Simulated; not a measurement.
# CsInMo2O8, PBE with spin-orbit coupling: a self-consistent calculation at fixed positions

Program: an electronic-structure code (development build), plane waves with its own PAW datasets. The cell is a known structure type with other elements put in, at an estimated volume. It was generated, and needn't be a real material.

## Input

Lengths are in Å, energies in eV and positions fractional. Keys for the starting density, mixing and convergence are left out.

```yaml
crystal:
  lattice:
    - [5.703137, 0.0, 0.0]
    - [-2.851569, 4.939065, 0.0]
    - [0.0, 0.0, 8.257272]
  atoms:
    - { symbol: Cs, position: [0.0, 0.0, 0.0] }
    - { symbol: In, position: [0.0, 0.0, 0.5] }
    - { symbol: Mo, position: [0.3333, 0.6667, 0.70401] }
    - { symbol: Mo, position: [0.6667, 0.3333, 0.29599] }
    - { symbol: O, position: [0.3333, 0.6667, 0.9182] }
    - { symbol: O, position: [0.6667, 0.3333, 0.0818] }
    - { symbol: O, position: [0.1585, 0.317, 0.6377] }
    - { symbol: O, position: [0.683, 0.8415, 0.6377] }
    - { symbol: O, position: [0.1585, 0.8415, 0.6377] }
    - { symbol: O, position: [0.317, 0.1585, 0.3623] }
    - { symbol: O, position: [0.8415, 0.683, 0.3623] }
    - { symbol: O, position: [0.8415, 0.1585, 0.3623] }
kpoints:
  mp_grid: { grid: [4, 4, 2], shift: [0.0, 0.0, 0.5] }
magnetization:
  noncollinear: true
  spin_orbit: true
scf:
  occupations: { method: fermi_dirac, width: 0.053 }
hamiltonian:
  pseudopotentials: { kind: paw_fr }
  xc: pbe
basis:
  ecutwfc: 420
```

## Result

- Free energy: -25730.4409 eV per cell, -2144.2034 eV per atom (its zero depends on the PAW datasets)
- Energy extrapolated to zero smearing: -25730.4409 eV per cell
- Valence electrons: 98
- k-points at the start of the run: 10
- Spin: spinor wavefunctions, with every site's spin moment under 0.01 μB

Electrons near each atom are the smooth valence density's integral over a sphere (radii in Å: Cs 1.40, In 1.40, Mo 1.40, O 0.95). The spheres may overlap, only waves up to 11 Å⁻¹ are summed, and the values aren't ionic charges.

| Atom | Electrons |
|---|---|
| Cs 1 | 6.69 |
| In 2 | 12.85 |
| Mo 3 | 14.06 |
| Mo 4 | 14.06 |
| O 5 | 5.65 |
| O 6 | 5.65 |
| O 7 | 5.80 |
| O 8 | 5.80 |
| O 9 | 5.80 |
| O 10 | 5.80 |
| O 11 | 5.80 |
| O 12 | 5.80 |

Long-wave Fourier components of the smooth valence density, as its integral over the cell times exp(-iG·r), in electrons:

| h k l | d, Å | Re | Im |
|---|---|---|---|
| 0 0 1 | 8.257 | -23.9 | 0.00 |
| 0 1 0 | 4.939 | 7.24 | 0.00 |
| 1 0 0 | 4.939 | 7.24 | 0.00 |
| 1 -1 0 | 4.939 | 7.22 | 0.00 |
| 0 1 1 | 4.239 | -37.8 | 0.00 |
| 0 1 -1 | 4.239 | 16.0 | 0.00 |
| 1 0 1 | 4.239 | 16.0 | 0.00 |
| 1 0 -1 | 4.239 | -37.8 | 0.00 |
| 1 -1 1 | 4.239 | -37.7 | 0.00 |
| 1 -1 -1 | 4.239 | 16.0 | 0.00 |
| 0 0 2 | 4.129 | -1.56 | 0.00 |
| 0 1 2 | 3.168 | 22.0 | 0.00 |
| 0 1 -2 | 3.168 | 6.71 | 0.00 |
| 1 0 2 | 3.168 | 6.71 | 0.00 |

This state isn't known to be the ground state.
